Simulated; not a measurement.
# Cl12Hf2Fe2, PBE: a self-consistent calculation at fixed positions

Program: an electronic-structure code (development build), plane waves with its own PAW datasets. The cell is strained, with displaced atoms. It was generated, and needn't be a real material.

## Input

Lengths are in Å, energies in eV and positions fractional. Keys for the starting density, mixing and convergence are left out.

```yaml
crystal:
  lattice:
    - [3.040365, 5.348226, 0.102291]
    - [-3.040341, 5.348212, 0.074534]
    - [0.052112, 0.191667, 11.336764]
  atoms:
    - { symbol: Cl, position: [0.342023, 0.978512, 0.63137] }
    - { symbol: Cl, position: [0.677338, 0.337362, 0.619092] }
    - { symbol: Cl, position: [0.989306, 0.674563, 0.624003] }
    - { symbol: Cl, position: [0.679683, 0.962933, 0.866714] }
    - { symbol: Cl, position: [0.99581, 0.330144, 0.862244] }
    - { symbol: Cl, position: [0.347775, 0.691693, 0.864435] }
    - { symbol: Cl, position: [0.676301, 0.013908, 0.361039] }
    - { symbol: Cl, position: [0.299723, 0.662343, 0.381791] }
    - { symbol: Cl, position: [0.024551, 0.310928, 0.375211] }
    - { symbol: Cl, position: [0.306814, 0.027019, 0.12645] }
    - { symbol: Cl, position: [0.034579, 0.631285, 0.138256] }
    - { symbol: Cl, position: [0.674719, 0.317005, 0.122135] }
    - { symbol: Hf, position: [0.651483, 0.676162, 0.738312] }
    - { symbol: Hf, position: [0.324248, 0.326457, 0.240653] }
    - { symbol: Fe, position: [0.979415, 0.032255, 0.739781] }
    - { symbol: Fe, position: [0.015521, 0.003271, 0.252639] }
kpoints:
  mp_grid: { grid: [4, 4, 2], shift: [0.0, 0.0, 0.5] }
magnetization:
  spin_polarized: false
scf:
  occupations: { method: fermi_dirac }
  lower_state_search: "off"
hamiltonian:
  pseudopotentials: { kind: paw }
  xc: pbe
basis:
  ecutwfc: 420
```

## Result

- Free energy: -53375.9284 eV per cell, -3335.9955 eV per atom (its zero depends on the PAW datasets)
- Energy extrapolated to zero smearing: -53375.8661 eV per cell
- Valence electrons: 168
- k-points at the start of the run: 16
- Spin: not polarised

Electrons near each atom are the smooth valence density's integral over a sphere (radii in Å: Cl 1.28, Hf 1.40, Fe 1.40). The spheres may overlap, only waves up to 11 Å⁻¹ are summed, and the values aren't ionic charges.

| Atom | Electrons |
|---|---|
| Cl 1 | 6.37 |
| Cl 2 | 6.28 |
| Cl 3 | 6.26 |
| Cl 4 | 6.27 |
| Cl 5 | 6.25 |
| Cl 6 | 6.32 |
| Cl 7 | 6.28 |
| Cl 8 | 6.22 |
| Cl 9 | 6.27 |
| Cl 10 | 6.33 |
| Cl 11 | 6.41 |
| Cl 12 | 6.24 |
| Hf 13 | 24.32 |
| Hf 14 | 24.31 |
| Fe 15 | 15.43 |
| Fe 16 | 15.48 |

Long-wave Fourier components of the smooth valence density, as its integral over the cell times exp(-iG·r), in electrons:

| h k l | d, Å | Re | Im |
|---|---|---|---|
| 0 0 1 | 11.332 | -2.75 | 0.32 |
| 0 0 2 | 5.666 | -76.8 | -7.29 |
| 1 1 0 | 5.346 | 4.73 | -5.03 |
| 0 1 0 | 5.286 | 8.35 | -3.26 |
| 1 0 0 | 5.285 | 7.34 | -2.52 |
| 1 1 1 | 4.899 | 37.7 | 2.97 |
| 1 0 1 | 4.835 | -43.7 | -6.89 |
| 0 1 1 | 4.806 | -39.9 | -2.56 |
| 0 1 -1 | 4.775 | 39.0 | -3.54 |
| 1 1 -1 | 4.774 | -42.0 | -1.44 |
| 1 0 -1 | 4.745 | 40.1 | 2.16 |
| 1 1 2 | 3.955 | -3.67 | 4.58 |
| 1 0 2 | 3.913 | -5.17 | 3.05 |
| 0 1 2 | 3.882 | -9.61 | 4.77 |

This state isn't known to be the ground state.
